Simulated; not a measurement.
# Gd, PBE: a self-consistent calculation at fixed positions

Program: an electronic-structure code (development build), plane waves with its own PAW datasets. The cell is a known structure type with other elements put in, at an estimated volume. It was generated, and needn't be a real material.

## Input

Lengths are in Å, energies in eV and positions fractional. Keys for the starting density, mixing and convergence are left out.

```yaml
crystal:
  lattice:
    - [0.0, 2.568816, 2.568816]
    - [2.568816, 0.0, 2.568816]
    - [2.568816, 2.568816, 0.0]
  atoms:
    - { symbol: Gd, position: [0.0, 0.0, 0.0] }
kpoints:
  mp_grid: { grid: [6, 6, 6], shift: [0.0, 0.0, 0.0] }
magnetization:
  spin_polarized: false
scf:
  occupations: { method: fermi_dirac }
  lower_state_search: "off"
hamiltonian:
  pseudopotentials: { kind: paw }
  xc: pbe
basis:
  ecutwfc: 420
```

## Result

- Free energy: -9325.2541 eV per cell, -9325.2541 eV per atom (its zero depends on the PAW datasets)
- Energy extrapolated to zero smearing: -9324.8411 eV per cell
- Valence electrons: 18
- k-points at the start of the run: 16
- Spin: not polarised

Electrons near each atom are the smooth valence density's integral over a sphere (radii in Å: Gd 1.40). The spheres may overlap, only waves up to 11 Å⁻¹ are summed, and the values aren't ionic charges.

| Atom | Electrons |
|---|---|
| Gd 1 | 15.86 |

Long-wave Fourier components of the smooth valence density, as its integral over the cell times exp(-iG·r), in electrons:

| h k l | d, Å | Re | Im |
|---|---|---|---|
| 0 0 1 | 2.966 | 10.4 | 0.00 |
| 0 1 0 | 2.966 | 10.4 | 0.00 |
| 1 0 0 | 2.966 | 10.4 | 0.00 |
| 1 1 1 | 2.966 | 10.4 | 0.00 |
| 0 1 1 | 2.569 | 9.14 | 0.00 |
| 1 0 1 | 2.569 | 9.14 | 0.00 |
| 1 1 0 | 2.569 | 9.14 | 0.00 |
| 1 1 2 | 1.816 | 5.68 | 0.00 |
| 1 -1 0 | 1.816 | 5.68 | 0.00 |
| 0 1 -1 | 1.816 | 5.68 | 0.00 |
| 1 0 -1 | 1.816 | 5.68 | 0.00 |
| 1 2 1 | 1.816 | 5.68 | 0.00 |
| 2 1 1 | 1.816 | 5.68 | 0.00 |
| 0 1 2 | 1.549 | 4.00 | 0.00 |

This state isn't known to be the ground state.
